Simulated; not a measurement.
# Li6NCd3, a composed functional: a self-consistent calculation at fixed positions

Program: an electronic-structure code (development build), plane waves with its own PAW datasets. The cell is disordered. It was generated, and needn't be a real material.

## Input

Lengths are in Å, energies in eV and positions fractional. Keys for the starting density, mixing and convergence are left out.

```yaml
crystal:
  lattice:
    - [5.079912, -0.040052, -0.130778]
    - [-1.137993, 5.223151, -0.445721]
    - [-0.088989, 0.356765, 6.144102]
  atoms:
    - { symbol: Li, position: [0.869273, 0.230667, 0.841831] }
    - { symbol: Li, position: [0.440868, 0.87407, 0.42881] }
    - { symbol: Li, position: [0.680533, 0.856742, 0.077854] }
    - { symbol: Li, position: [0.800129, 0.767257, 0.683592] }
    - { symbol: Li, position: [0.553093, 0.356271, 0.469445] }
    - { symbol: Li, position: [0.291761, 0.907638, 0.817556] }
    - { symbol: "N", position: [0.796697, 0.510995, 0.197126] }
    - { symbol: Cd, position: [0.076211, 0.462278, 0.494524] }
    - { symbol: Cd, position: [0.170596, 0.130445, 0.177749] }
    - { symbol: Cd, position: [0.399091, 0.446673, 0.862806] }
kpoints:
  mp_grid: { grid: [4, 4, 3], shift: [0.5, 0.0, 0.0] }
magnetization:
  spin_polarized: false
scf:
  occupations: { method: fermi_dirac }
  lower_state_search: "off"
hamiltonian:
  pseudopotentials: { kind: paw }
  xc: { exchange: r2scan, correlation: pbe }
basis:
  ecutwfc: 500
```

## Result

- Free energy: -26415.7809 eV per cell, -2641.5781 eV per atom (its zero depends on the PAW datasets)
- Energy extrapolated to zero smearing: -26415.7354 eV per cell
- Valence electrons: 83
- k-points at the start of the run: 24
- Spin: not polarised

Electrons near each atom are the smooth valence density's integral over a sphere (radii in Å: Li 1.40, N 1.02, Cd 1.40). The spheres may overlap, only waves up to 11 Å⁻¹ are summed, and the values aren't ionic charges.

| Atom | Electrons |
|---|---|
| Li 1 | 2.81 |
| Li 2 | 2.66 |
| Li 3 | 2.79 |
| Li 4 | 2.73 |
| Li 5 | 3.01 |
| Li 6 | 2.78 |
| N 7 | 4.45 |
| Cd 8 | 18.89 |
| Cd 9 | 18.83 |
| Cd 10 | 18.83 |

Long-wave Fourier components of the smooth valence density, as its integral over the cell times exp(-iG·r), in electrons:

| h k l | d, Å | Re | Im |
|---|---|---|---|
| 0 0 1 | 6.147 | 2.04 | -3.46 |
| 0 1 0 | 5.233 | -21.6 | -19.1 |
| 1 0 0 | 4.955 | 7.15 | -24.9 |
| 1 -1 0 | 4.070 | 16.5 | 7.40 |
| 0 1 -1 | 4.051 | 17.4 | 11.2 |
| 1 0 -1 | 3.949 | -12.6 | 12.4 |
| 0 1 1 | 3.921 | 4.53 | -19.5 |
| 1 0 1 | 3.772 | -17.2 | -17.3 |
| 1 -1 -1 | 3.413 | 34.4 | -4.94 |
| 1 -1 1 | 3.374 | 16.7 | -7.81 |
| 1 1 0 | 3.259 | -12.1 | -4.28 |
| 0 0 2 | 3.073 | 1.04 | 3.80 |
| 1 1 -1 | 2.943 | 35.7 | -15.4 |
| 1 1 1 | 2.820 | -6.03 | 8.39 |

This state isn't known to be the ground state.
